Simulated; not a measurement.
# Ru2C2Mg, PBEsol with spin-orbit coupling: a self-consistent calculation at fixed positions

Program: an electronic-structure code (development build), plane waves with its own PAW datasets. The cell is a known structure type with other elements put in, then strained and with its atoms displaced. It was generated, and needn't be a real material.

## Input

Lengths are in Å, energies in eV and positions fractional. Keys for the starting density, mixing and convergence are left out.

```yaml
crystal:
  lattice:
    - [3.296897, 0.007713, -0.002272]
    - [-1.641769, 2.837734, 0.016323]
    - [-0.003914, 0.030207, 5.664086]
  atoms:
    - { symbol: Ru, position: [0.325825, 0.673497, 0.354727], spin: 2, spin_axis: [-0.00069, 0.00533, 0.99999] }
    - { symbol: Ru, position: [0.673034, 0.332026, 0.637084], spin: 2, spin_axis: [-0.00069, 0.00533, 0.99999] }
    - { symbol: C, position: [0.340925, 0.692503, 0.732954] }
    - { symbol: C, position: [0.652435, 0.325951, 0.25614] }
    - { symbol: Mg, position: [0.99826, 0.032199, 0.0145] }
kpoints:
  mp_grid: { grid: [6, 6, 3], shift: [0.0, 0.5, 0.5] }
magnetization:
  noncollinear: true
  spin_orbit: true
scf:
  occupations: { method: fermi_dirac }
hamiltonian:
  pseudopotentials: { kind: paw_fr }
  xc: pbesol
basis:
  ecutwfc: 420
```

## Result

- Free energy: -14039.2420 eV per cell, -2807.8484 eV per atom (its zero depends on the PAW datasets)
- Energy extrapolated to zero smearing: -14039.1953 eV per cell
- Valence electrons: 50
- k-points at the start of the run: 108
- Spin: spinor wavefunctions, with every site's spin moment under 0.01 μB

Electrons near each atom are the smooth valence density's integral over a sphere (radii in Å: Ru 1.40, C 1.06, Mg 1.40). The spheres may overlap, only waves up to 11 Å⁻¹ are summed, and the values aren't ionic charges.

| Atom | Electrons |
|---|---|
| Ru 1 | 16.24 |
| Ru 2 | 16.19 |
| C 3 | 4.12 |
| C 4 | 4.15 |
| Mg 5 | 9.40 |

Long-wave Fourier components of the smooth valence density, as its integral over the cell times exp(-iG·r), in electrons:

| h k l | d, Å | Re | Im |
|---|---|---|---|
| 0 0 1 | 5.664 | -8.97 | -1.27 |
| 1 0 0 | 2.858 | -4.08 | -0.01 |
| 1 -1 0 | 2.846 | -5.87 | 1.08 |
| 0 1 0 | 2.841 | -3.79 | -1.15 |
| 0 0 2 | 2.832 | -1.30 | -1.76 |
| 1 0 1 | 2.555 | 3.38 | -0.54 |
| 0 1 1 | 2.551 | 19.0 | -1.69 |
| 1 -1 -1 | 2.550 | 4.88 | 2.15 |
| 1 0 -1 | 2.547 | 19.5 | 0.36 |
| 1 -1 1 | 2.536 | 19.6 | 1.21 |
| 0 1 -1 | 2.529 | 3.87 | -0.80 |
| 0 1 2 | 2.017 | -2.29 | -2.46 |
| 1 0 2 | 2.016 | 17.9 | -0.28 |
| 1 -1 -2 | 2.014 | 17.0 | 1.90 |

This state isn't known to be the ground state.
